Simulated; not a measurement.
# Pt2YSi2, PBEsol: a self-consistent calculation at fixed positions

Program: an electronic-structure code (development build), plane waves with its own PAW datasets. The cell is a known structure type with other elements put in, at an estimated volume. It was generated, and needn't be a real material.

## Input

Lengths are in Å, energies in eV and positions fractional. Keys for the starting density, mixing and convergence are left out.

```yaml
crystal:
  lattice:
    - [0.0, 4.073009, 0.0]
    - [4.073009, 0.0, 0.0]
    - [2.036505, 2.036505, -5.011532]
  atoms:
    - { symbol: Pt, position: [0.75, 0.25, 0.5] }
    - { symbol: Pt, position: [0.25, 0.75, 0.5] }
    - { symbol: "Y", position: [0.0, 0.0, 0.0] }
    - { symbol: Si, position: [0.375, 0.375, 0.25] }
    - { symbol: Si, position: [0.625, 0.625, 0.75] }
kpoints:
  mp_grid: { grid: [5, 5, 4], shift: [0.0, 0.0, 0.5] }
magnetization:
  spin_polarized: false
scf:
  occupations: { method: fermi_dirac, width: 0.0122 }
  lower_state_search: "off"
hamiltonian:
  pseudopotentials: { kind: paw }
  xc: pbesol
basis:
  ecutwfc: 420
```

## Result

- Free energy: -29810.9149 eV per cell, -5962.1830 eV per atom (its zero depends on the PAW datasets)
- Energy extrapolated to zero smearing: -29810.9136 eV per cell
- Valence electrons: 55
- k-points at the start of the run: 30
- Spin: not polarised

Electrons near each atom are the smooth valence density's integral over a sphere (radii in Å: Pt 1.40, Y 1.40, Si 1.40). The spheres may overlap, only waves up to 11 Å⁻¹ are summed, and the values aren't ionic charges.

| Atom | Electrons |
|---|---|
| Pt 1 | 17.38 |
| Pt 2 | 17.38 |
| Y 3 | 8.88 |
| Si 4 | 3.98 |
| Si 5 | 3.98 |

Long-wave Fourier components of the smooth valence density, as its integral over the cell times exp(-iG·r), in electrons:

| h k l | d, Å | Re | Im |
|---|---|---|---|
| 0 0 1 | 5.011 | -21.6 | 0.00 |
| 0 1 1 | 3.773 | 4.06 | 0.00 |
| 1 0 1 | 3.773 | 4.06 | 0.00 |
| 0 1 0 | 3.773 | 4.06 | 0.00 |
| 1 0 0 | 3.773 | 4.06 | 0.00 |
| 1 1 1 | 2.880 | -14.1 | 0.00 |
| 1 -1 0 | 2.880 | -14.1 | 0.00 |
| 0 1 2 | 2.583 | 5.19 | 0.00 |
| 1 0 2 | 2.583 | 5.19 | 0.00 |
| 0 1 -1 | 2.583 | 5.19 | 0.00 |
| 1 0 -1 | 2.583 | 5.19 | 0.00 |
| 0 0 2 | 2.506 | 20.8 | 0.00 |
| 1 1 2 | 2.497 | 21.8 | 0.00 |
| 1 1 0 | 2.497 | 21.8 | 0.00 |

This state isn't known to be the ground state.
